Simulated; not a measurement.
# Ba2IrBrO2, PBE0: a self-consistent calculation at fixed positions

Program: an electronic-structure code (development build), plane waves with its own PAW datasets. The cell is a known structure type with other elements put in, at an estimated volume. It was generated, and needn't be a real material.

## Input

Lengths are in Å, energies in eV and positions fractional. Keys for the starting density, mixing and convergence are left out.

```yaml
crystal:
  lattice:
    - [4.254865, 0.0, 0.0]
    - [-2.127433, 3.684826, 0.0]
    - [-2.127433, 1.228275, 9.745798]
  atoms:
    - { symbol: Ba, position: [0.7475, 0.2525, 0.2425] }
    - { symbol: Ba, position: [0.2525, 0.7475, 0.7575] }
    - { symbol: Ir, position: [0.5, 0.5, 0.5] }
    - { symbol: Br, position: [0.0, 0.0, 0.0] }
    - { symbol: O, position: [0.439, 0.561, 0.317] }
    - { symbol: O, position: [0.561, 0.439, 0.683] }
kpoints:
  mp_grid: { grid: [3, 3, 1], shift: [0, 0, 0] }
magnetization:
  spin_polarized: false
scf:
  occupations: { method: gaussian, width: 0.0226 }
hamiltonian:
  pseudopotentials: { kind: paw }
  xc: pbe0
basis:
  ecutwfc: 420
```

## Result

The hybrid ran on the mesh above. Its free energy and density were then corrected to a 5×5×2 mesh, by adding the change that a PBE run showed between the two meshes.

- Free energy: -27765.0586 eV per cell, -4627.5098 eV per atom (its zero depends on the PAW datasets)
- Valence electrons: 56
- k-points at the start of the run: 4
- Spin: not polarised

Electrons near each atom are the smooth valence density's integral over a sphere (radii in Å: Ba 1.40, Ir 1.40, Br 1.40, O 0.95). The spheres may overlap, only waves up to 11 Å⁻¹ are summed, and the values aren't ionic charges.

| Atom | Electrons |
|---|---|
| Ba 1 | 7.40 |
| Ba 2 | 7.40 |
| Ir 3 | 16.68 |
| Br 4 | 6.15 |
| O 5 | 5.84 |
| O 6 | 5.84 |

Long-wave Fourier components of the smooth valence density, as its integral over the cell times exp(-iG·r), in electrons:

| h k l | d, Å | Re | Im |
|---|---|---|---|
| 0 0 1 | 9.746 | -13.7 | 0.00 |
| 0 0 2 | 4.873 | -0.88 | 0.00 |
| 0 1 0 | 3.656 | -17.3 | 0.00 |
| 1 0 0 | 3.656 | -17.3 | 0.00 |
| 1 -1 -1 | 3.656 | -17.0 | 0.00 |
| 0 1 1 | 3.573 | 13.3 | 0.00 |
| 1 0 -1 | 3.573 | 13.3 | 0.00 |
| 1 -1 0 | 3.573 | 13.1 | 0.00 |
| 0 1 -1 | 3.290 | 22.5 | 0.00 |
| 1 0 1 | 3.290 | 22.5 | 0.00 |
| 1 -1 -2 | 3.290 | 22.4 | 0.00 |
| 0 0 3 | 3.249 | 0.18 | 0.00 |
| 0 1 2 | 3.118 | -4.49 | 0.00 |
| 1 0 -2 | 3.118 | -4.49 | 0.00 |

A later search on this cell and these settings reached a state 57 meV per atom lower, so the state above isn't the ground state.
